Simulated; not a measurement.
# NiSnF6, PBE: a self-consistent calculation at fixed positions

Program: an electronic-structure code (development build), plane waves with its own PAW datasets. The cell is strained, with displaced atoms. It was generated, and needn't be a real material.

## Input

Lengths are in Å, energies in eV and positions fractional. Keys for the starting density, mixing and convergence are left out.

```yaml
crystal:
  lattice:
    - [2.587037, 4.49754, 0.018763]
    - [-2.61744, 4.515093, 0.02869]
    - [-2.616146, 1.535275, 4.58476]
  atoms:
    - { symbol: Ni, position: [0.498447, 0.990053, 0.519037] }
    - { symbol: Sn, position: [0.016746, 0.971558, 0.000483] }
    - { symbol: F, position: [0.421915, 0.541279, 0.273711] }
    - { symbol: F, position: [0.018569, 0.147535, 0.26027] }
    - { symbol: F, position: [0.795511, 0.770058, 0.240111] }
    - { symbol: F, position: [0.575662, 0.43973, 0.729796] }
    - { symbol: F, position: [0.995037, 0.836426, 0.752497] }
    - { symbol: F, position: [0.21723, 0.2188, 0.765052] }
kpoints:
  mp_grid: { grid: [4, 5, 4], shift: [0.0, 0.5, 0.5] }
magnetization:
  spin_polarized: false
scf:
  occupations: { method: fermi_dirac }
  lower_state_search: "off"
hamiltonian:
  pseudopotentials: { kind: paw }
  xc: pbe
basis:
  ecutwfc: 420
```

## Result

- Free energy: -16711.1263 eV per cell, -2088.8908 eV per atom (its zero depends on the PAW datasets)
- Energy extrapolated to zero smearing: -16710.9658 eV per cell
- Valence electrons: 74
- k-points at the start of the run: 40
- Spin: not polarised

Electrons near each atom are the smooth valence density's integral over a sphere (radii in Å: Ni 1.38, Sn 1.40, F 0.96). The spheres may overlap, only waves up to 11 Å⁻¹ are summed, and the values aren't ionic charges.

| Atom | Electrons |
|---|---|
| Ni 1 | 16.54 |
| Sn 2 | 12.95 |
| F 3 | 6.70 |
| F 4 | 6.66 |
| F 5 | 6.67 |
| F 6 | 6.64 |
| F 7 | 6.75 |
| F 8 | 6.66 |

Long-wave Fourier components of the smooth valence density, as the integral over the cell of the density times exp(-iG·r), in electrons:

| h k l | d, Å | Re | Im |
|---|---|---|---|
| 0 0 1 | 4.572 | -5.97 | 1.79 |
| 0 1 1 | 4.304 | 2.25 | 2.99 |
| 1 0 0 | 4.273 | -0.71 | -1.93 |
| 1 1 0 | 4.268 | 1.95 | 0.56 |
| 1 1 1 | 3.784 | 17.5 | 0.27 |
| 0 1 0 | 3.759 | 20.9 | 2.29 |
| 1 0 -1 | 3.755 | 19.8 | 1.36 |
| 0 1 2 | 2.743 | 23.1 | -0.52 |
| 1 0 1 | 2.728 | 25.7 | -2.67 |
| 1 1 -1 | 2.715 | 20.9 | 3.14 |
| 1 2 1 | 2.609 | 4.57 | 2.00 |
| 1 -1 -1 | 2.602 | 4.90 | -0.47 |
| 2 1 0 | 2.594 | 9.87 | 0.34 |
| 1 1 2 | 2.354 | -9.75 | 1.95 |

This state isn't known to be the ground state. Spin polarisation was switched off, and a magnetic state may lie much lower.
